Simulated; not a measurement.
# Ca2Pd6O8, PBE: a self-consistent calculation at fixed positions

Program: an electronic-structure code (development build), plane waves with its own PAW datasets. The cell matches entry 1008075 of the Crystallography Open Database, at 0.985 times its volume per atom.

## Input

Lengths are in Å, energies in eV and positions fractional. Keys for the starting density, mixing and convergence are left out.

```yaml
crystal:
  lattice:
    - [5.718066, 0.0, 0.0]
    - [0.0, 5.718066, 0.0]
    - [0.0, 0.0, 5.718066]
  atoms:
    - { symbol: Ca, position: [0.0, 0.0, 0.0] }
    - { symbol: Ca, position: [0.5, 0.5, 0.5] }
    - { symbol: Pd, position: [0.25, 0.0, 0.5] }
    - { symbol: Pd, position: [0.5, 0.75, 0.0] }
    - { symbol: Pd, position: [0.75, 0.0, 0.5] }
    - { symbol: Pd, position: [0.5, 0.25, 0.0] }
    - { symbol: Pd, position: [0.0, 0.5, 0.75] }
    - { symbol: Pd, position: [0.0, 0.5, 0.25] }
    - { symbol: O, position: [0.25, 0.25, 0.25] }
    - { symbol: O, position: [0.25, 0.75, 0.75] }
    - { symbol: O, position: [0.75, 0.75, 0.25] }
    - { symbol: O, position: [0.75, 0.25, 0.75] }
    - { symbol: O, position: [0.75, 0.75, 0.75] }
    - { symbol: O, position: [0.75, 0.25, 0.25] }
    - { symbol: O, position: [0.25, 0.25, 0.75] }
    - { symbol: O, position: [0.25, 0.75, 0.25] }
kpoints:
  mp_grid: { grid: [3, 3, 3], shift: [0.5, 0.5, 0.5] }
magnetization:
  spin_polarized: false
scf:
  occupations: { method: fermi_dirac }
  lower_state_search: "off"
hamiltonian:
  pseudopotentials: { kind: paw }
  xc: pbe
basis:
  ecutwfc: 420
```

## Result

- Free energy: -50008.9166 eV per cell, -3125.5573 eV per atom (its zero depends on the PAW datasets)
- Energy extrapolated to zero smearing: -50008.8638 eV per cell
- Valence electrons: 176
- k-points at the start of the run: 4
- Spin: not polarised

Electrons near each atom are the smooth valence density's integral over a sphere (radii in Å: Ca 1.40, Pd 1.40, O 0.95). The spheres may overlap, only waves up to 11 Å⁻¹ are summed, and the values aren't ionic charges.

| Atom | Electrons |
|---|---|
| Ca 1 | 8.59 |
| Ca 2 | 8.59 |
| Pd 3 | 17.67 |
| Pd 4 | 17.67 |
| Pd 5 | 17.67 |
| Pd 6 | 17.67 |
| Pd 7 | 17.67 |
| Pd 8 | 17.67 |
| O 9 | 5.70 |
| O 10 | 5.70 |
| O 11 | 5.70 |
| O 12 | 5.70 |
| O 13 | 5.70 |
| O 14 | 5.70 |
| O 15 | 5.70 |
| O 16 | 5.70 |

Long-wave Fourier components of the smooth valence density, as its integral over the cell times exp(-iG·r), in electrons:

| h k l | d, Å | Re | Im |
|---|---|---|---|
| 0 1 1 | 4.043 | -13.9 | 0.00 |
| 0 1 -1 | 4.043 | -13.9 | 0.00 |
| 1 0 1 | 4.043 | -13.9 | 0.00 |
| 1 0 -1 | 4.043 | -13.9 | 0.00 |
| 1 1 0 | 4.043 | -13.9 | 0.00 |
| 1 -1 0 | 4.043 | -13.9 | 0.00 |
| 0 0 2 | 2.859 | -0.76 | 0.00 |
| 0 2 0 | 2.859 | -0.76 | 0.00 |
| 2 0 0 | 2.859 | -0.76 | 0.00 |
| 0 1 2 | 2.557 | 40.1 | 0.00 |
| 0 1 -2 | 2.557 | 40.1 | 0.00 |
| 0 2 1 | 2.557 | -40.1 | 0.00 |
| 0 2 -1 | 2.557 | -40.1 | 0.00 |
| 1 0 2 | 2.557 | -40.1 | 0.00 |

This state isn't known to be the ground state.
